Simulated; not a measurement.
# S6P2Ag2, r2SCAN: a self-consistent calculation at fixed positions

Program: an electronic-structure code (development build), plane waves with its own PAW datasets. The cell is strained, with displaced atoms. It was generated, and needn't be a real material.

## Input

Lengths are in Å, energies in eV and positions fractional. Keys for the starting density, mixing and convergence are left out.

```yaml
crystal:
  lattice:
    - [5.418178, 3.261773, -0.043784]
    - [5.478305, -3.35809, 0.086305]
    - [1.535497, -3.223277, -5.276388]
  atoms:
    - { symbol: S, position: [0.180701, 0.131099, 0.048881] }
    - { symbol: S, position: [0.82148, 0.862801, 0.950686] }
    - { symbol: P, position: [0.343982, 0.937463, 0.404605] }
    - { symbol: P, position: [0.65601, 0.067418, 0.587214] }
    - { symbol: S, position: [0.283246, 0.227127, 0.500202] }
    - { symbol: S, position: [0.723705, 0.765668, 0.506013] }
    - { symbol: S, position: [0.277998, 0.658793, 0.636014] }
    - { symbol: S, position: [0.704672, 0.362803, 0.349818] }
    - { symbol: Ag, position: [0.269526, 0.738196, 0.996944] }
    - { symbol: Ag, position: [0.729412, 0.26238, 0.006734] }
kpoints:
  mp_grid: { grid: [4, 4, 4], shift: [0.0, 0.5, 0.0] }
magnetization:
  spin_polarized: false
scf:
  occupations: { method: methfessel_paxton, width: 0.1586 }
  lower_state_search: "off"
hamiltonian:
  pseudopotentials: { kind: paw }
  xc: r2scan
basis:
  ecutwfc: 500
```

## Result

- Free energy: -22162.8464 eV per cell, -2216.2846 eV per atom (its zero depends on the PAW datasets)
- Energy extrapolated to zero smearing: -22162.8464 eV per cell
- Valence electrons: 84
- k-points at the start of the run: 32
- Spin: not polarised

Electrons near each atom are the smooth valence density's integral over a sphere (radii in Å: S 1.32, P 1.39, Ag 1.40). The spheres may overlap, only waves up to 11 Å⁻¹ are summed, and the values aren't ionic charges.

| Atom | Electrons |
|---|---|
| S 1 | 5.63 |
| S 2 | 5.58 |
| P 3 | 5.88 |
| P 4 | 5.84 |
| S 5 | 5.66 |
| S 6 | 5.63 |
| S 7 | 5.56 |
| S 8 | 5.56 |
| Ag 9 | 18.08 |
| Ag 10 | 18.04 |

Long-wave Fourier components of the smooth valence density, as the integral over the cell of the density times exp(-iG·r), in electrons:

| h k l | d, Å | Re | Im |
|---|---|---|---|
| 0 0 1 | 5.344 | 21.1 | -0.60 |
| 1 0 0 | 5.299 | -7.84 | -0.13 |
| 0 1 1 | 5.257 | -7.19 | 0.13 |
| 1 1 0 | 5.248 | 27.3 | -0.09 |
| 0 1 0 | 4.790 | 5.11 | 0.41 |
| 1 0 -1 | 4.596 | 2.99 | -0.29 |
| 1 1 1 | 4.377 | 24.2 | -0.78 |
| 1 1 -1 | 3.325 | 33.4 | 0.46 |
| 1 -1 -1 | 3.308 | -15.9 | -0.04 |
| 1 0 1 | 3.263 | 4.59 | 0.50 |
| 1 2 1 | 3.200 | -8.69 | -0.18 |
| 0 1 2 | 3.181 | 3.14 | 0.18 |
| 2 1 0 | 3.158 | -10.4 | -0.02 |
| 0 1 -1 | 2.875 | 4.66 | -0.40 |

This state isn't known to be the ground state.
